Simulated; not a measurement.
# Cs2F4BrEr, a composed functional: a self-consistent calculation at fixed positions

Program: an electronic-structure code (development build), plane waves with its own PAW datasets. The cell is a known structure type with other elements put in, at an estimated volume. It was generated, and needn't be a real material.

## Input

Lengths are in Å, energies in eV and positions fractional. Keys for the starting density, mixing and convergence are left out.

```yaml
crystal:
  lattice:
    - [4.179816, 0.0, 0.0]
    - [0.0, 4.179816, 0.0]
    - [0.0, 0.0, 9.899962]
  atoms:
    - { symbol: Cs, position: [0.5, 0.5, 0.7285] }
    - { symbol: Cs, position: [0.5, 0.5, 0.2715] }
    - { symbol: F, position: [0.5, 0.0, 0.85] }
    - { symbol: F, position: [0.0, 0.5, 0.85] }
    - { symbol: F, position: [0.5, 0.0, 0.15] }
    - { symbol: F, position: [0.0, 0.5, 0.15] }
    - { symbol: Br, position: [0.0, 0.0, 0.5] }
    - { symbol: Er, position: [0.0, 0.0, 0.0] }
kpoints:
  mp_grid: { grid: [4, 4, 2], shift: [0.5, 0.5, 0.0] }
magnetization:
  spin_polarized: false
scf:
  occupations: { method: fermi_dirac }
  lower_state_search: "off"
hamiltonian:
  pseudopotentials: { kind: paw }
  xc: { exchange: { rpbe: 0.79, rpw86: 0.21 }, correlation: pbe }
basis:
  ecutwfc: 420
```

## Result

- Free energy: -29537.9651 eV per cell, -3692.2456 eV per atom (its zero depends on the PAW datasets)
- Energy extrapolated to zero smearing: -29537.5797 eV per cell
- Valence electrons: 75
- k-points at the start of the run: 6
- Spin: not polarised

Electrons near each atom are the smooth valence density's integral over a sphere (radii in Å: Cs 1.40, F 0.96, Br 1.40, Er 1.40). The spheres may overlap, only waves up to 11 Å⁻¹ are summed, and the values aren't ionic charges.

| Atom | Electrons |
|---|---|
| Cs 1 | 6.89 |
| Cs 2 | 6.89 |
| F 3 | 6.74 |
| F 4 | 6.74 |
| F 5 | 6.74 |
| F 6 | 6.74 |
| Br 7 | 5.97 |
| Er 8 | 19.68 |

Long-wave Fourier components of the smooth valence density, as its integral over the cell times exp(-iG·r), in electrons:

| h k l | d, Å | Re | Im |
|---|---|---|---|
| 0 0 1 | 9.900 | 28.2 | 0.00 |
| 0 0 2 | 4.950 | 3.88 | 0.00 |
| 0 1 0 | 4.180 | 11.5 | 0.00 |
| 1 0 0 | 4.180 | 11.5 | 0.00 |
| 0 1 1 | 3.851 | 13.6 | 0.00 |
| 0 1 -1 | 3.851 | 13.6 | 0.00 |
| 1 0 1 | 3.851 | 13.6 | 0.00 |
| 1 0 -1 | 3.851 | 13.6 | 0.00 |
| 0 0 3 | 3.300 | -7.07 | 0.00 |
| 0 1 2 | 3.194 | 24.9 | 0.00 |
| 0 1 -2 | 3.194 | 24.9 | 0.00 |
| 1 0 2 | 3.194 | 24.9 | 0.00 |
| 1 0 -2 | 3.194 | 24.9 | 0.00 |
| 1 1 0 | 2.956 | 1.02 | 0.00 |

This state isn't known to be the ground state.
